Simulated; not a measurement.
# F, PBE: a self-consistent calculation at fixed positions

Program: an electronic-structure code (development build), plane waves with its own PAW datasets. The system is an isolated atom, molecule or cluster in a periodic box.

## Input

Lengths are in Å, energies in eV and positions fractional. Keys for the starting density, mixing and convergence are left out.

```yaml
crystal:
  lattice:
    - [5.366799, 0.0, 0.0]
    - [0.0, 9.226199, 0.0]
    - [0.0, 0.0, 8.120643]
  atoms:
    - { symbol: F, position: [0.084242, 0.45159, 0.399558] }
kpoints:
  mp_grid: { grid: [1, 1, 1], shift: [0.0, 0.0, 0.0] }
magnetization:
  spin_polarized: false
scf:
  occupations: { method: fermi_dirac }
  lower_state_search: "off"
hamiltonian:
  pseudopotentials: { kind: paw }
  xc: pbe
basis:
  ecutwfc: 420
```

## Result

- Free energy: -804.0240 eV per cell, -804.0240 eV per atom (its zero depends on the PAW datasets)
- Energy extrapolated to zero smearing: -803.8888 eV per cell
- Valence electrons: 7
- k-points at the start of the run: 1
- Spin: not polarised

Electrons near each atom are the smooth valence density's integral over a sphere (radii in Å: F 0.96). The spheres may overlap, only waves up to 11 Å⁻¹ are summed, and the values aren't ionic charges.

| Atom | Electrons |
|---|---|
| F 1 | 6.24 |

Long-wave Fourier components of the smooth valence density, as its integral over the cell times exp(-iG·r), in electrons:

| h k l | d, Å | Re | Im |
|---|---|---|---|
| 0 1 0 | 9.226 | -6.46 | -2.03 |
| 0 0 1 | 8.121 | -5.42 | -3.96 |
| 0 1 1 | 6.096 | 3.86 | 5.23 |
| 0 1 -1 | 6.096 | 6.16 | -2.09 |
| 1 0 0 | 5.367 | 5.50 | -3.22 |
| 1 1 0 | 4.639 | -6.02 | 1.38 |
| 1 -1 0 | 4.639 | -4.15 | 4.57 |
| 0 2 0 | 4.613 | 5.06 | 3.52 |
| 1 0 1 | 4.477 | -6.09 | -0.62 |
| 1 0 -1 | 4.477 | -2.44 | 5.61 |
| 0 0 2 | 4.060 | 1.81 | 5.67 |
| 1 1 1 | 4.028 | 5.45 | 2.34 |
| 1 1 -1 | 4.028 | 3.89 | -4.48 |
| 1 -1 1 | 4.028 | 5.81 | -1.19 |

This state isn't known to be the ground state.
